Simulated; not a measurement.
# Ge2Be2N, PBE: a self-consistent calculation at fixed positions

Program: an electronic-structure code (development build), plane waves with its own PAW datasets. The cell is a known structure type with other elements put in, at an estimated volume. It was generated, and needn't be a real material.

## Input

Lengths are in Å, energies in eV and positions fractional. Keys for the starting density, mixing and convergence are left out.

```yaml
crystal:
  lattice:
    - [1.845894, 3.197179, 0.0]
    - [-1.845894, 3.197179, 0.0]
    - [0.0, 0.0, 5.908243]
  atoms:
    - { symbol: Ge, position: [0.3333, 0.3334, 0.26545] }
    - { symbol: Ge, position: [0.6667, 0.6666, 0.73455] }
    - { symbol: Be, position: [0.3333, 0.3334, 0.6423] }
    - { symbol: Be, position: [0.6667, 0.6666, 0.3577] }
    - { symbol: "N", position: [0.0, 0.0, 0.0] }
kpoints:
  mp_grid: { grid: [6, 6, 3], shift: [0.0, 0.0, 0.5] }
magnetization:
  spin_polarized: false
scf:
  occupations: { method: fermi_dirac }
  lower_state_search: "off"
hamiltonian:
  pseudopotentials: { kind: paw }
  xc: pbe
basis:
  ecutwfc: 420
```

## Result

- Free energy: -9153.4578 eV per cell, -1830.6916 eV per atom (its zero depends on the PAW datasets)
- Energy extrapolated to zero smearing: -9153.4133 eV per cell
- Valence electrons: 37
- k-points at the start of the run: 34
- Spin: not polarised

Electrons near each atom are the smooth valence density's integral over a sphere (radii in Å: Ge 1.40, Be 1.31, N 1.02). The spheres may overlap, only waves up to 11 Å⁻¹ are summed, and the values aren't ionic charges.

| Atom | Electrons |
|---|---|
| Ge 1 | 13.01 |
| Ge 2 | 13.01 |
| Be 3 | 2.16 |
| Be 4 | 2.16 |
| N 5 | 4.28 |

Long-wave Fourier components of the smooth valence density, as its integral over the cell times exp(-iG·r), in electrons:

| h k l | d, Å | Re | Im |
|---|---|---|---|
| 0 0 1 | 5.908 | 0.24 | 0.00 |
| 0 1 0 | 3.197 | -7.15 | 0.00 |
| 1 1 0 | 3.197 | -7.14 | 0.00 |
| 1 0 0 | 3.197 | -7.14 | 0.00 |
| 0 0 2 | 2.954 | -15.7 | 0.00 |
| 0 1 1 | 2.812 | -11.0 | 0.00 |
| 0 1 -1 | 2.812 | 19.7 | 0.00 |
| 1 1 1 | 2.812 | 19.7 | 0.00 |
| 1 1 -1 | 2.812 | -11.0 | 0.00 |
| 1 0 1 | 2.812 | -11.0 | 0.00 |
| 1 0 -1 | 2.812 | 19.7 | 0.00 |
| 0 1 2 | 2.170 | 12.3 | 0.00 |
| 0 1 -2 | 2.170 | 7.38 | 0.00 |
| 1 0 2 | 2.170 | 12.3 | 0.00 |

This state isn't known to be the ground state.
